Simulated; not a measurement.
# BiB, LDA: a self-consistent calculation at fixed positions

Program: an electronic-structure code (development build), plane waves with its own PAW datasets. The cell is a known structure type with other elements put in, then strained and with its atoms displaced. It was generated, and needn't be a real material.

## Input

Lengths are in Å, energies in eV and positions fractional. Keys for the starting density, mixing and convergence are left out.

```yaml
crystal:
  lattice:
    - [4.008772, 0.006934, 0.087835]
    - [0.006934, 4.207156, 0.065602]
    - [0.087835, 0.065602, 4.145703]
  atoms:
    - { symbol: Bi, position: [0.028058, 0.982488, 0.967493] }
    - { symbol: B, position: [0.44977, 0.463924, 0.5481] }
kpoints:
  mp_grid: { grid: [5, 4, 4], shift: [0.0, 0.0, 0.0] }
magnetization:
  spin_polarized: false
scf:
  occupations: { method: methfessel_paxton, width: 0.0524 }
  lower_state_search: "off"
hamiltonian:
  pseudopotentials: { kind: paw }
  xc: lda
basis:
  ecutwfc: 420
```

## Result

- Free energy: -12230.0858 eV per cell, -6115.0429 eV per atom (its zero depends on the PAW datasets)
- Energy extrapolated to zero smearing: -12230.0856 eV per cell
- Valence electrons: 18
- k-points at the start of the run: 42
- Spin: not polarised

Electrons near each atom are the smooth valence density's integral over a sphere (radii in Å: Bi 1.40, B 1.15). The spheres may overlap, only waves up to 11 Å⁻¹ are summed, and the values aren't ionic charges.

| Atom | Electrons |
|---|---|
| Bi 1 | 12.56 |
| B 2 | 1.88 |

Long-wave Fourier components of the smooth valence density, as its integral over the cell times exp(-iG·r), in electrons:

| h k l | d, Å | Re | Im |
|---|---|---|---|
| 0 1 0 | 4.206 | 8.54 | 0.73 |
| 0 0 1 | 4.141 | 8.33 | 2.64 |
| 1 0 0 | 4.006 | 8.24 | -2.31 |
| 0 1 1 | 2.998 | 8.56 | 2.33 |
| 1 0 1 | 2.943 | 8.77 | 0.23 |
| 0 1 -1 | 2.906 | 8.40 | -0.19 |
| 1 1 0 | 2.904 | 8.41 | 0.03 |
| 1 -1 0 | 2.897 | 8.26 | -2.04 |
| 1 0 -1 | 2.819 | 7.54 | -2.15 |
| 1 1 1 | 2.439 | 5.34 | 0.68 |
| 1 -1 1 | 2.385 | 5.24 | -0.35 |
| 1 -1 -1 | 2.363 | 4.57 | -2.94 |
| 1 1 -1 | 2.321 | 5.08 | -1.87 |
| 0 2 0 | 2.103 | 5.09 | 1.24 |

This state isn't known to be the ground state.
